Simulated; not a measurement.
# TmBa2Cu2S5, PBE: a self-consistent calculation at fixed positions

Program: an electronic-structure code (development build), plane waves with its own PAW datasets. The cell is a known structure type with other elements put in, then strained and with its atoms displaced. It was generated, and needn't be a real material.

## Input

Lengths are in Å, energies in eV and positions fractional. Keys for the starting density, mixing and convergence are left out.

```yaml
crystal:
  lattice:
    - [0.001084, 4.130919, -0.072047]
    - [6.35249, -2.063673, 0.32748]
    - [-2.887048, 2.212065, -8.413406]
  atoms:
    - { symbol: Tm, position: [0.056176, 0.984146, 0.009705] }
    - { symbol: Ba, position: [0.135708, 0.616075, 0.292739] }
    - { symbol: Ba, position: [0.802233, 0.337118, 0.704363] }
    - { symbol: Cu, position: [0.510952, 0.831823, 0.734953] }
    - { symbol: Cu, position: [0.486335, 0.195149, 0.282537] }
    - { symbol: S, position: [0.108766, 0.980425, 0.66055] }
    - { symbol: S, position: [0.864886, 0.026397, 0.309934] }
    - { symbol: S, position: [0.364062, 0.653056, 0.915408] }
    - { symbol: S, position: [0.642243, 0.325964, 0.07791] }
    - { symbol: S, position: [0.476405, 0.481803, 0.487003] }
kpoints:
  mp_grid: { grid: [5, 3, 3], shift: [0.0, 0.5, 0.0] }
magnetization:
  spin_polarized: false
scf:
  occupations: { method: fermi_dirac }
  lower_state_search: "off"
hamiltonian:
  pseudopotentials: { kind: paw }
  xc: pbe
basis:
  ecutwfc: 420
```

## Result

- Free energy: -42583.4450 eV per cell, -4258.3445 eV per atom (its zero depends on the PAW datasets)
- Energy extrapolated to zero smearing: -42583.1692 eV per cell
- Valence electrons: 111
- k-points at the start of the run: 23
- Spin: not polarised

Electrons near each atom are the smooth valence density's integral over a sphere (radii in Å: Tm 1.40, Ba 1.40, Cu 1.40, S 1.32). The spheres may overlap, only waves up to 11 Å⁻¹ are summed, and the values aren't ionic charges.

| Atom | Electrons |
|---|---|
| Tm 1 | 20.91 |
| Ba 2 | 7.46 |
| Ba 3 | 7.45 |
| Cu 4 | 18.57 |
| Cu 5 | 19.05 |
| S 6 | 5.34 |
| S 7 | 5.40 |
| S 8 | 5.43 |
| S 9 | 5.42 |
| S 10 | 5.57 |

Long-wave Fourier components of the smooth valence density, as its integral over the cell times exp(-iG·r), in electrons:

| h k l | d, Å | Re | Im |
|---|---|---|---|
| 0 0 1 | 8.232 | 10.6 | -1.73 |
| 0 1 -1 | 5.954 | 42.8 | 1.73 |
| 0 1 0 | 5.911 | 25.3 | -1.69 |
| 0 1 -2 | 4.177 | 0.74 | 6.32 |
| 0 1 1 | 4.133 | -10.4 | 6.49 |
| 0 0 2 | 4.116 | -18.5 | 0.94 |
| 1 -1 1 | 3.917 | -14.3 | -9.08 |
| 1 0 0 | 3.886 | -13.3 | -5.52 |
| 1 0 1 | 3.734 | 13.5 | -7.90 |
| 1 -1 0 | 3.655 | 1.18 | -8.31 |
| 1 -1 2 | 3.429 | 29.6 | -10.1 |
| 1 0 -1 | 3.329 | 19.6 | -2.79 |
| 0 2 -1 | 3.180 | 39.1 | 2.63 |
| 1 0 2 | 3.061 | 36.7 | -12.5 |

This state isn't known to be the ground state.
